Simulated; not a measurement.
# CoV2O6, a composed functional: a self-consistent calculation at fixed positions

Program: an electronic-structure code (development build), plane waves with its own PAW datasets. The cell is strained, with displaced atoms. It was generated, and needn't be a real material.

## Input

Lengths are in Å, energies in eV and positions fractional. Keys for the starting density, mixing and convergence are left out.

```yaml
crystal:
  lattice:
    - [-0.008539, 3.550752, 0.00687]
    - [4.824498, -1.786642, -0.007475]
    - [2.54029, -0.017994, -6.195247]
  atoms:
    - { symbol: Co, position: [0.006264, 0.011171, 0.9959] }
    - { symbol: V, position: [0.828827, 0.621621, 0.653047] }
    - { symbol: V, position: [0.197018, 0.389441, 0.347432] }
    - { symbol: O, position: [0.663687, 0.301308, 0.884844] }
    - { symbol: O, position: [0.359372, 0.697592, 0.113426] }
    - { symbol: O, position: [0.971288, 0.927342, 0.731156] }
    - { symbol: O, position: [0.050659, 0.061392, 0.276471] }
    - { symbol: O, position: [0.692667, 0.380162, 0.427658] }
    - { symbol: O, position: [0.305384, 0.591106, 0.568833] }
kpoints:
  mp_grid: { grid: [6, 4, 3], shift: [0.5, 0.0, 0.0] }
magnetization:
  spin_polarized: false
scf:
  occupations: { method: fermi_dirac }
  lower_state_search: "off"
hamiltonian:
  pseudopotentials: { kind: paw }
  xc: { exchange: { slater: 0.51, rpw86: 0.49 }, correlation: lyp }
basis:
  ecutwfc: 420
```

## Result

- Free energy: -14229.4380 eV per cell, -1581.0487 eV per atom (its zero depends on the PAW datasets)
- Energy extrapolated to zero smearing: -14229.3368 eV per cell
- Valence electrons: 79
- k-points at the start of the run: 36
- Spin: not polarised

Electrons near each atom are the smooth valence density's integral over a sphere (radii in Å: Co 1.39, V 1.40, O 0.95). The spheres may overlap, only waves up to 11 Å⁻¹ are summed, and the values aren't ionic charges.

| Atom | Electrons |
|---|---|
| Co 1 | 16.38 |
| V 2 | 13.75 |
| V 3 | 13.85 |
| O 4 | 5.60 |
| O 5 | 5.60 |
| O 6 | 5.62 |
| O 7 | 5.57 |
| O 8 | 5.72 |
| O 9 | 5.72 |

Long-wave Fourier components of the smooth valence density, as its integral over the cell times exp(-iG·r), in electrons:

| h k l | d, Å | Re | Im |
|---|---|---|---|
| 0 0 1 | 6.193 | -0.72 | 0.37 |
| 0 1 1 | 4.525 | 15.1 | -0.12 |
| 0 1 0 | 4.458 | -2.68 | -0.93 |
| 1 -1 0 | 3.302 | 19.1 | -0.17 |
| 1 0 0 | 3.296 | 20.2 | -1.30 |
| 0 1 2 | 3.170 | 28.6 | -0.61 |
| 1 -1 -1 | 3.106 | -8.60 | 1.13 |
| 0 1 -1 | 3.102 | 32.2 | -0.87 |
| 0 0 2 | 3.096 | 5.04 | 1.23 |
| 1 0 1 | 3.090 | -9.23 | 2.20 |
| 1 0 -1 | 2.757 | 20.9 | -1.53 |
| 1 -1 1 | 2.753 | 21.0 | 0.23 |
| 1 -1 -2 | 2.442 | 1.66 | 1.02 |
| 1 0 2 | 2.429 | 0.85 | 0.24 |

This state isn't known to be the ground state.
